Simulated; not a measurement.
# C5NBH10, r2SCAN: a self-consistent calculation at fixed positions

Program: an electronic-structure code (development build), plane waves with its own PAW datasets. The system is an isolated atom, molecule or cluster in a periodic box.

## Input

Lengths are in Å, energies in eV and positions fractional. Keys for the starting density, mixing and convergence are left out.

```yaml
crystal:
  lattice:
    - [16.204264, 0.0, 0.0]
    - [0.0, 14.644064, 0.0]
    - [0.0, 0.0, 17.885901]
  atoms:
    - { symbol: C, position: [0.427945073, 0.470649302, 0.569885019] }
    - { symbol: C, position: [0.511629879, 0.469155871, 0.527739676] }
    - { symbol: "N", position: [0.574292018, 0.461058853, 0.564603809] }
    - { symbol: C, position: [0.407001549, 0.565522823, 0.596588335] }
    - { symbol: B, position: [0.515693893, 0.476968007, 0.441652584] }
    - { symbol: C, position: [0.519827366, 0.496560529, 0.363650817] }
    - { symbol: C, position: [0.581819966, 0.459242908, 0.647689911] }
    - { symbol: H, position: [0.382210609, 0.447584426, 0.52715614] }
    - { symbol: H, position: [0.432997359, 0.422838673, 0.613537044] }
    - { symbol: H, position: [0.38709806, 0.604409583, 0.551540185] }
    - { symbol: H, position: [0.458944808, 0.595829908, 0.619228485] }
    - { symbol: H, position: [0.35750166, 0.56297011, 0.638800605] }
    - { symbol: H, position: [0.521219332, 0.564197188, 0.341402013] }
    - { symbol: H, position: [0.5162406, 0.437995467, 0.323889272] }
    - { symbol: H, position: [0.542954551, 0.395590417, 0.666176388] }
    - { symbol: H, position: [0.550139483, 0.51649733, 0.676110728] }
    - { symbol: H, position: [0.64249834, 0.447541668, 0.665148255] }
kpoints:
  mp_grid: { grid: [1, 1, 1], shift: [0.0, 0.0, 0.0] }
magnetization:
  spin_polarized: false
scf:
  occupations: { method: fermi_dirac }
  lower_state_search: "off"
hamiltonian:
  pseudopotentials: { kind: paw }
  xc: r2scan
basis:
  ecutwfc: 500
```

## Result

- Free energy: -1957.1939 eV per cell, -115.1291 eV per atom (its zero depends on the PAW datasets)
- Energy extrapolated to zero smearing: -1957.1939 eV per cell
- Valence electrons: 38
- k-points at the start of the run: 1
- Spin: not polarised

Electrons near each atom are the smooth valence density's integral over a sphere (radii in Å: C 1.06, N 1.02, B 1.15, H 0.66). The spheres may overlap, only waves up to 11 Å⁻¹ are summed, and the values aren't ionic charges.

| Atom | Electrons |
|---|---|
| C 1 | 4.69 |
| C 2 | 4.99 |
| N 3 | 5.49 |
| C 4 | 4.77 |
| B 5 | 3.32 |
| C 6 | 4.39 |
| C 7 | 4.59 |
| H 8 | 0.86 |
| H 9 | 0.94 |
| H 10 | 0.95 |
| H 11 | 0.96 |
| H 12 | 0.87 |
| H 13 | 0.87 |
| H 14 | 0.82 |
| H 15 | 0.79 |
| H 16 | 0.86 |
| H 17 | 0.94 |

Long-wave Fourier components of the smooth valence density, as its integral over the cell times exp(-iG·r), in electrons:

| h k l | d, Å | Re | Im |
|---|---|---|---|
| 0 0 1 | 17.886 | -29.4 | 8.94 |
| 1 0 0 | 16.204 | -33.7 | 0.26 |
| 0 1 0 | 14.644 | -35.4 | -2.62 |
| 1 0 1 | 12.009 | 26.4 | -6.27 |
| 1 0 -1 | 12.009 | 25.7 | 7.51 |
| 0 1 1 | 11.331 | 28.2 | -5.96 |
| 0 1 -1 | 11.331 | 26.7 | 10.0 |
| 1 1 0 | 10.865 | 33.9 | 2.03 |
| 1 -1 0 | 10.865 | 29.0 | -3.05 |
| 1 1 1 | 9.286 | -27.1 | 5.29 |
| 1 1 -1 | 9.286 | -25.2 | -9.96 |
| 1 -1 1 | 9.286 | -22.1 | 6.24 |
| 1 -1 -1 | 9.286 | -23.1 | -2.96 |
| 0 0 2 | 8.943 | 10.3 | -13.6 |

This state isn't known to be the ground state.
